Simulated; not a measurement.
# F12Li2Nb2, a composed functional: a self-consistent calculation at fixed positions

Program: an electronic-structure code (development build), plane waves with its own PAW datasets. The cell is a known structure type with other elements put in, at an estimated volume. It was generated, and needn't be a real material.

## Input

Lengths are in Å, energies in eV and positions fractional. Keys for the starting density, mixing and convergence are left out.

```yaml
crystal:
  lattice:
    - [4.710554, 0.0, 0.0]
    - [0.0, 4.710554, 0.0]
    - [0.0, 0.0, 9.139202]
  atoms:
    - { symbol: F, position: [0.28, 0.13, 0.11] }
    - { symbol: F, position: [0.13, 0.72, 0.89] }
    - { symbol: F, position: [0.72, 0.87, 0.11] }
    - { symbol: F, position: [0.87, 0.28, 0.89] }
    - { symbol: F, position: [0.72, 0.13, 0.61] }
    - { symbol: F, position: [0.87, 0.72, 0.39] }
    - { symbol: F, position: [0.28, 0.87, 0.61] }
    - { symbol: F, position: [0.13, 0.28, 0.39] }
    - { symbol: F, position: [0.29, 0.71, 0.25] }
    - { symbol: F, position: [0.71, 0.71, 0.75] }
    - { symbol: F, position: [0.71, 0.29, 0.25] }
    - { symbol: F, position: [0.29, 0.29, 0.75] }
    - { symbol: Li, position: [0.5, 0.5, 0.0] }
    - { symbol: Li, position: [0.5, 0.5, 0.5] }
    - { symbol: Nb, position: [0.0, 0.0, 0.25] }
    - { symbol: Nb, position: [0.0, 0.0, 0.75] }
kpoints:
  mp_grid: { grid: [4, 4, 2], shift: [0.5, 0.5, 0.5] }
magnetization:
  spin_polarized: false
scf:
  occupations: { method: cold, width: 0.2214 }
  lower_state_search: "off"
hamiltonian:
  pseudopotentials: { kind: paw }
  xc: { exchange: pbe, correlation: vwn5 }
basis:
  ecutwfc: 420
```

## Result

- Free energy: -19439.3701 eV per cell, -1214.9606 eV per atom (its zero depends on the PAW datasets)
- Energy extrapolated to zero smearing: -19439.3701 eV per cell
- Valence electrons: 116
- k-points at the start of the run: 3
- Spin: not polarised

Electrons near each atom are the smooth valence density's integral over a sphere (radii in Å: F 0.96, Li 1.40, Nb 1.40). The spheres may overlap, only waves up to 11 Å⁻¹ are summed, and the values aren't ionic charges.

| Atom | Electrons |
|---|---|
| F 1 | 6.74 |
| F 2 | 6.74 |
| F 3 | 6.74 |
| F 4 | 6.74 |
| F 5 | 6.74 |
| F 6 | 6.74 |
| F 7 | 6.74 |
| F 8 | 6.74 |
| F 9 | 6.75 |
| F 10 | 6.75 |
| F 11 | 6.75 |
| F 12 | 6.75 |
| Li 13 | 2.37 |
| Li 14 | 2.37 |
| Nb 15 | 12.00 |
| Nb 16 | 12.00 |

Long-wave Fourier components of the smooth valence density, as its integral over the cell times exp(-iG·r), in electrons:

| h k l | d, Å | Re | Im |
|---|---|---|---|
| 0 1 0 | 4.711 | 20.4 | 0.00 |
| 1 0 0 | 4.711 | 20.4 | 0.00 |
| 0 0 2 | 4.570 | -29.8 | 0.00 |
| 1 1 0 | 3.331 | 13.7 | 0.00 |
| 1 -1 0 | 3.331 | 13.7 | 0.00 |
| 0 1 2 | 3.280 | -10.1 | -19.7 |
| 0 1 -2 | 3.280 | -10.1 | 19.7 |
| 1 0 2 | 3.280 | -10.1 | 19.7 |
| 1 0 -2 | 3.280 | -10.1 | -19.7 |
| 1 1 1 | 3.130 | 0.00 | -0.60 |
| 1 1 -1 | 3.130 | 0.00 | 0.60 |
| 1 -1 1 | 3.130 | 0.00 | 0.60 |
| 1 -1 -1 | 3.130 | 0.00 | -0.60 |
| 1 1 2 | 2.692 | -10.5 | 0.00 |

This state isn't known to be the ground state.
